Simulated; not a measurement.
# Ta2I8, PBE with spin-orbit coupling: a self-consistent calculation at fixed positions

Program: an electronic-structure code (development build), plane waves with its own PAW datasets. The cell is a known structure type with other elements put in, at an estimated volume. It was generated, and needn't be a real material. It carries a charge of +2 e.

## Input

Lengths are in Å, energies in eV and positions fractional. Keys for the starting density, mixing and convergence are left out.

```yaml
crystal:
  lattice:
    - [7.131034, 0.0, 0.0]
    - [0.0, 7.131034, 0.0]
    - [0.0, 0.0, 7.453977]
  atoms:
    - { symbol: Ta, position: [0.0, 0.0, 0.2245] }
    - { symbol: Ta, position: [0.0, 0.0, 0.7245] }
    - { symbol: I, position: [0.144, 0.328, 0.0] }
    - { symbol: I, position: [0.672, 0.144, 0.0] }
    - { symbol: I, position: [0.856, 0.672, 0.0] }
    - { symbol: I, position: [0.328, 0.856, 0.0] }
    - { symbol: I, position: [0.856, 0.328, 0.5] }
    - { symbol: I, position: [0.328, 0.144, 0.5] }
    - { symbol: I, position: [0.144, 0.672, 0.5] }
    - { symbol: I, position: [0.672, 0.856, 0.5] }
kpoints:
  mp_grid: { grid: [3, 3, 3], shift: [0.0, 0.0, 0.0] }
magnetization:
  noncollinear: true
  spin_orbit: true
scf:
  occupations: { method: cold, width: 0.0227 }
hamiltonian:
  pseudopotentials: { kind: paw_fr }
  xc: pbe
total_charge: 2
basis:
  ecutwfc: 420
```

## Result

- Free energy: -80050.4265 eV per cell, -8005.0426 eV per atom (its zero depends on the PAW datasets)
- Energy extrapolated to zero smearing: -80050.4258 eV per cell
- Valence electrons: 160
- k-points at the start of the run: 6
- Spin: spinor wavefunctions, with every site's spin moment under 0.01 μB

Electrons near each atom are the smooth valence density's integral over a sphere (radii in Å: Ta 1.40, I 1.40). The spheres may overlap, only waves up to 11 Å⁻¹ are summed, and the values aren't ionic charges.

| Atom | Electrons |
|---|---|
| Ta 1 | 10.52 |
| Ta 2 | 10.52 |
| I 3 | 14.94 |
| I 4 | 14.94 |
| I 5 | 14.94 |
| I 6 | 14.94 |
| I 7 | 14.94 |
| I 8 | 14.94 |
| I 9 | 14.94 |
| I 10 | 14.94 |

Long-wave Fourier components of the smooth valence density, as the integral over the cell of the density times exp(-iG·r), in electrons:

| h k l | d, Å | Re | Im |
|---|---|---|---|
| 0 1 0 | 7.131 | 31.2 | 0.00 |
| 1 0 0 | 7.131 | 31.2 | 0.00 |
| 1 1 0 | 5.042 | -12.5 | 0.00 |
| 1 -1 0 | 5.042 | -12.5 | 0.00 |
| 0 0 2 | 3.727 | 79.7 | -5.13 |
| 0 2 0 | 3.566 | -21.3 | 0.00 |
| 2 0 0 | 3.566 | -21.3 | 0.00 |
| 0 1 2 | 3.303 | -6.81 | -4.50 |
| 0 1 -2 | 3.303 | -6.81 | 4.50 |
| 1 0 2 | 3.303 | -6.81 | -4.50 |
| 1 0 -2 | 3.303 | -6.81 | 4.50 |
| 1 2 0 | 3.189 | 3.49 | 0.00 |
| 1 -2 0 | 3.189 | 3.49 | 0.00 |
| 2 1 0 | 3.189 | 3.49 | 0.00 |

This state isn't known to be the ground state.
